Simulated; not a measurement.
# In2Li2, PBE: a self-consistent calculation at fixed positions

Program: an electronic-structure code (development build), plane waves with its own PAW datasets. The cell is strained, with displaced atoms. It was generated, and needn't be a real material.

## Input

Lengths are in Å, energies in eV and positions fractional. Keys for the starting density, mixing and convergence are left out.

```yaml
crystal:
  lattice:
    - [-0.072868, 3.439101, 3.341391]
    - [3.428043, -0.048723, 3.317246]
    - [3.400758, 3.387671, -0.021437]
  atoms:
    - { symbol: In, position: [0.993217, 0.995213, 0.992235] }
    - { symbol: In, position: [0.253129, 0.249003, 0.258493] }
    - { symbol: Li, position: [0.461993, 0.505824, 0.558619] }
    - { symbol: Li, position: [0.766668, 0.787623, 0.716472] }
kpoints:
  mp_grid: { grid: [5, 5, 5], shift: [0.5, 0.0, 0.0] }
magnetization:
  spin_polarized: false
scf:
  occupations: { method: fermi_dirac }
  lower_state_search: "off"
hamiltonian:
  pseudopotentials: { kind: paw }
  xc: pbe
basis:
  ecutwfc: 420
```

## Result

- Free energy: -11606.0351 eV per cell, -2901.5088 eV per atom (its zero depends on the PAW datasets)
- Energy extrapolated to zero smearing: -11606.0182 eV per cell
- Valence electrons: 32
- k-points at the start of the run: 63
- Spin: not polarised

Electrons near each atom are the smooth valence density's integral over a sphere (radii in Å: In 1.40, Li 1.40). The spheres may overlap, only waves up to 11 Å⁻¹ are summed, and the values aren't ionic charges.

| Atom | Electrons |
|---|---|
| In 1 | 11.53 |
| In 2 | 11.53 |
| Li 3 | 2.62 |
| Li 4 | 2.61 |

Long-wave Fourier components of the smooth valence density, as its integral over the cell times exp(-iG·r), in electrons:

| h k l | d, Å | Re | Im |
|---|---|---|---|
| 1 0 0 | 3.992 | 7.31 | -7.34 |
| 0 1 0 | 3.954 | 7.74 | -6.87 |
| 0 0 1 | 3.915 | 6.33 | -5.95 |
| 1 1 1 | 3.881 | 7.37 | 8.55 |
| 0 1 1 | 3.450 | -0.18 | 0.31 |
| 1 0 1 | 3.437 | -0.02 | 0.92 |
| 1 1 0 | 3.340 | 0.06 | 1.79 |
| 1 -1 0 | 2.471 | 15.6 | 0.59 |
| 1 0 -1 | 2.416 | 14.9 | 0.59 |
| 1 1 2 | 2.400 | 14.8 | -0.40 |
| 2 1 1 | 2.396 | 15.0 | 0.20 |
| 0 1 -1 | 2.394 | 14.8 | 0.06 |
| 1 2 1 | 2.384 | 14.8 | -0.37 |
| 1 -1 -1 | 2.098 | 3.54 | 2.40 |

This state isn't known to be the ground state.
